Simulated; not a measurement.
# Au12Sb24, a composed functional: a self-consistent calculation at fixed positions

Program: an electronic-structure code (development build), plane waves with its own PAW datasets. The cell is a slab in vacuum. It was generated, and needn't be a real material.

## Input

Lengths are in Å, energies in eV and positions fractional. Keys for the starting density, mixing and convergence are left out.

```yaml
crystal:
  lattice:
    - [6.577037, 0.0, 0.0]
    - [0.28582, -6.833453, 0.0]
    - [0.0, 0.0, 36.60917673]
  atoms:
    - { symbol: Au, position: [0.015111, 0.980689, 0.30257538] }
    - { symbol: Au, position: [0.038049, 0.937688, 0.48750045] }
    - { symbol: Au, position: [0.05092, 0.888408, 0.6779931] }
    - { symbol: Au, position: [0.534858, 0.96637, 0.39284095] }
    - { symbol: Au, position: [0.540996, 0.91945, 0.58166582] }
    - { symbol: Au, position: [0.555498, 0.88933, 0.76781778] }
    - { symbol: Au, position: [0.02171, 0.438244, 0.39536748] }
    - { symbol: Au, position: [0.053603, 0.417798, 0.58265939] }
    - { symbol: Au, position: [0.078243, 0.373344, 0.76409009] }
    - { symbol: Au, position: [0.504789, 0.475865, 0.30182043] }
    - { symbol: Au, position: [0.515107, 0.44896, 0.49083869] }
    - { symbol: Au, position: [0.543042, 0.390689, 0.67802149] }
    - { symbol: Sb, position: [0.411217, 0.352186, 0.37648242] }
    - { symbol: Sb, position: [0.425568, 0.317642, 0.55508675] }
    - { symbol: Sb, position: [0.455303, 0.257495, 0.74323119] }
    - { symbol: Sb, position: [0.860253, 0.598747, 0.32709721] }
    - { symbol: Sb, position: [0.936464, 0.582614, 0.51410702] }
    - { symbol: Sb, position: [0.937545, 0.525264, 0.69858143] }
    - { symbol: Sb, position: [0.647887, 0.105327, 0.28331772] }
    - { symbol: Sb, position: [0.661658, 0.053637, 0.4645293] }
    - { symbol: Sb, position: [0.676189, 0.029132, 0.65278907] }
    - { symbol: Sb, position: [0.149948, 0.872421, 0.23356525] }
    - { symbol: Sb, position: [0.152533, 0.819354, 0.41853645] }
    - { symbol: Sb, position: [0.155622, 0.777406, 0.60583724] }
    - { symbol: Sb, position: [0.615398, 0.612475, 0.23218222] }
    - { symbol: Sb, position: [0.645331, 0.582529, 0.41807692] }
    - { symbol: Sb, position: [0.675917, 0.534705, 0.6056882] }
    - { symbol: Sb, position: [0.13122, 0.368672, 0.27848557] }
    - { symbol: Sb, position: [0.146587, 0.311486, 0.46215182] }
    - { symbol: Sb, position: [0.16728, 0.270072, 0.65043465] }
    - { symbol: Sb, position: [0.41638, 0.855429, 0.32604508] }
    - { symbol: Sb, position: [0.410031, 0.823863, 0.51181647] }
    - { symbol: Sb, position: [0.457773, 0.777245, 0.69535053] }
    - { symbol: Sb, position: [0.890119, 0.109376, 0.37197672] }
    - { symbol: Sb, position: [0.908226, 0.032595, 0.56102071] }
    - { symbol: Sb, position: [0.953149, 0.009539, 0.74464615] }
kpoints:
  mp_grid: { grid: [3, 3, 1], shift: [0.5, 0.0, 0.0] }
magnetization:
  spin_polarized: false
scf:
  occupations: { method: cold, width: 0.1185 }
  lower_state_search: "off"
hamiltonian:
  pseudopotentials: { kind: paw }
  xc: { exchange: r2scan, correlation: pbe }
efield:
  axis: 3
  dipole_correction: true
  amplitude: 0.244
basis:
  ecutwfc: 500
```

## Result

- Free energy: -313900.9822 eV per cell, -8719.4717 eV per atom (its zero depends on the PAW datasets)
- Energy extrapolated to zero smearing: -313900.9829 eV per cell
- Valence electrons: 588
- k-points at the start of the run: 5
- Spin: not polarised

Electrons near each atom are the smooth valence density's integral over a sphere (radii in Å: Au 1.40, Sb 1.40). The spheres may overlap, only waves up to 11 Å⁻¹ are summed, and the values aren't ionic charges.

| Atom | Electrons |
|---|---|
| Au 1 | 17.92 |
| Au 2 | 18.00 |
| Au 3 | 17.97 |
| Au 4 | 17.96 |
| Au 5 | 17.89 |
| Au 6 | 17.73 |
| Au 7 | 18.03 |
| Au 8 | 17.98 |
| Au 9 | 17.80 |
| Au 10 | 17.97 |
| Au 11 | 17.90 |
| Au 12 | 17.95 |
| Sb 13 | 13.10 |
| Sb 14 | 13.08 |
| Sb 15 | 13.02 |
| Sb 16 | 13.02 |
| Sb 17 | 13.00 |
| Sb 18 | 13.03 |
| Sb 19 | 13.05 |
| Sb 20 | 13.04 |
| Sb 21 | 13.08 |
| Sb 22 | 12.82 |
| Sb 23 | 12.98 |
| Sb 24 | 13.05 |
| Sb 25 | 12.81 |
| Sb 26 | 13.07 |
| Sb 27 | 13.02 |
| Sb 28 | 12.95 |
| Sb 29 | 13.03 |
| Sb 30 | 13.02 |
| Sb 31 | 13.08 |
| Sb 32 | 13.08 |
| Sb 33 | 13.05 |
| Sb 34 | 13.09 |
| Sb 35 | 13.04 |
| Sb 36 | 12.96 |

Long-wave Fourier components of the smooth valence density, as its integral over the cell times exp(-iG·r), in electrons:

| h k l | d, Å | Re | Im |
|---|---|---|---|
| 0 0 1 | 36.609 | -327 | 14.2 |
| 0 0 2 | 18.305 | -60.0 | 5.56 |
| 0 0 3 | 12.203 | 92.6 | -16.2 |
| 0 0 4 | 9.152 | 48.2 | -7.65 |
| 0 0 5 | 7.322 | -34.9 | 14.7 |
| 0 1 0 | 6.833 | 7.93 | 2.90 |
| 0 1 1 | 6.717 | 14.3 | 8.08 |
| 0 1 -1 | 6.717 | -13.1 | -9.09 |
| 1 0 0 | 6.571 | -4.57 | 0.01 |
| 1 0 1 | 6.468 | 3.31 | 3.19 |
| 1 0 -1 | 6.468 | -2.74 | -4.56 |
| 0 1 2 | 6.402 | 3.17 | 6.31 |
| 0 1 -2 | 6.402 | -18.6 | -0.06 |
| 1 0 2 | 6.185 | -0.52 | -6.56 |

This state isn't known to be the ground state.
